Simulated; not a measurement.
# La4Pb2Zn10, BLYP: a self-consistent calculation at fixed positions

Program: an electronic-structure code (development build), plane waves with its own PAW datasets. The cell is strained, with displaced atoms. It was generated, and needn't be a real material.

## Input

Lengths are in Å, energies in eV and positions fractional. Keys for the starting density, mixing and convergence are left out.

```yaml
crystal:
  lattice:
    - [4.51738, 0.025365, 0.054077]
    - [2.21181, -8.584826, 0.15247]
    - [-0.108891, 0.136657, -9.460587]
  atoms:
    - { symbol: La, position: [0.803382, 0.407931, 0.755796] }
    - { symbol: La, position: [0.197957, 0.590067, 0.251779] }
    - { symbol: La, position: [0.99154, 0.002432, 0.009448] }
    - { symbol: La, position: [0.996399, 0.99524, 0.510081] }
    - { symbol: Pb, position: [0.453115, 0.107037, 0.756275] }
    - { symbol: Pb, position: [0.574396, 0.895157, 0.255566] }
    - { symbol: Zn, position: [0.177584, 0.633205, 0.89424] }
    - { symbol: Zn, position: [0.81488, 0.373913, 0.393815] }
    - { symbol: Zn, position: [0.81778, 0.374271, 0.107736] }
    - { symbol: Zn, position: [0.192512, 0.617748, 0.618644] }
    - { symbol: Zn, position: [0.341678, 0.319902, 0.991113] }
    - { symbol: Zn, position: [0.667445, 0.694566, 0.488408] }
    - { symbol: Zn, position: [0.656509, 0.687864, 0.013073] }
    - { symbol: Zn, position: [0.35432, 0.307774, 0.518099] }
    - { symbol: Zn, position: [0.589122, 0.797815, 0.755232] }
    - { symbol: Zn, position: [0.407264, 0.206322, 0.248488] }
kpoints:
  mp_grid: { grid: [4, 2, 2], shift: [0.5, 0.0, 0.0] }
magnetization:
  spin_polarized: false
scf:
  occupations: { method: gaussian, width: 0.0112 }
  lower_state_search: "off"
hamiltonian:
  pseudopotentials: { kind: paw }
  xc: blyp
basis:
  ecutwfc: 420
```

## Result

- Free energy: -82235.9375 eV per cell, -5139.7461 eV per atom (its zero depends on the PAW datasets)
- Energy extrapolated to zero smearing: -82235.9365 eV per cell
- Valence electrons: 192
- k-points at the start of the run: 8
- Spin: not polarised

Electrons near each atom are the smooth valence density's integral over a sphere (radii in Å: La 1.40, Pb 1.40, Zn 1.40). The spheres may overlap, only waves up to 11 Å⁻¹ are summed, and the values aren't ionic charges.

| Atom | Electrons |
|---|---|
| La 1 | 8.21 |
| La 2 | 8.20 |
| La 3 | 8.17 |
| La 4 | 8.16 |
| Pb 5 | 12.27 |
| Pb 6 | 12.27 |
| Zn 7 | 11.32 |
| Zn 8 | 11.25 |
| Zn 9 | 11.31 |
| Zn 10 | 11.27 |
| Zn 11 | 11.33 |
| Zn 12 | 11.27 |
| Zn 13 | 11.32 |
| Zn 14 | 11.28 |
| Zn 15 | 11.22 |
| Zn 16 | 11.21 |

Long-wave Fourier components of the smooth valence density, as its integral over the cell times exp(-iG·r), in electrons:

| h k l | d, Å | Re | Im |
|---|---|---|---|
| 0 0 1 | 9.456 | 1.37 | 0.77 |
| 0 1 0 | 8.594 | -19.6 | 0.03 |
| 0 1 -1 | 6.454 | 12.4 | 0.47 |
| 0 1 1 | 6.269 | -14.5 | -0.01 |
| 0 0 2 | 4.728 | 6.41 | -0.65 |
| 1 0 0 | 4.380 | -24.4 | 2.59 |
| 1 1 0 | 4.356 | -26.4 | 3.50 |
| 0 2 0 | 4.297 | -22.6 | 1.60 |
| 0 1 -2 | 4.194 | -16.3 | -0.82 |
| 0 1 2 | 4.092 | -20.4 | 0.44 |
| 1 1 -1 | 4.002 | 7.29 | -1.29 |
| 1 0 -1 | 3.998 | -10.1 | -0.06 |
| 0 2 -1 | 3.956 | -19.9 | -0.90 |
| 1 0 1 | 3.951 | 11.3 | -1.61 |

This state isn't known to be the ground state.
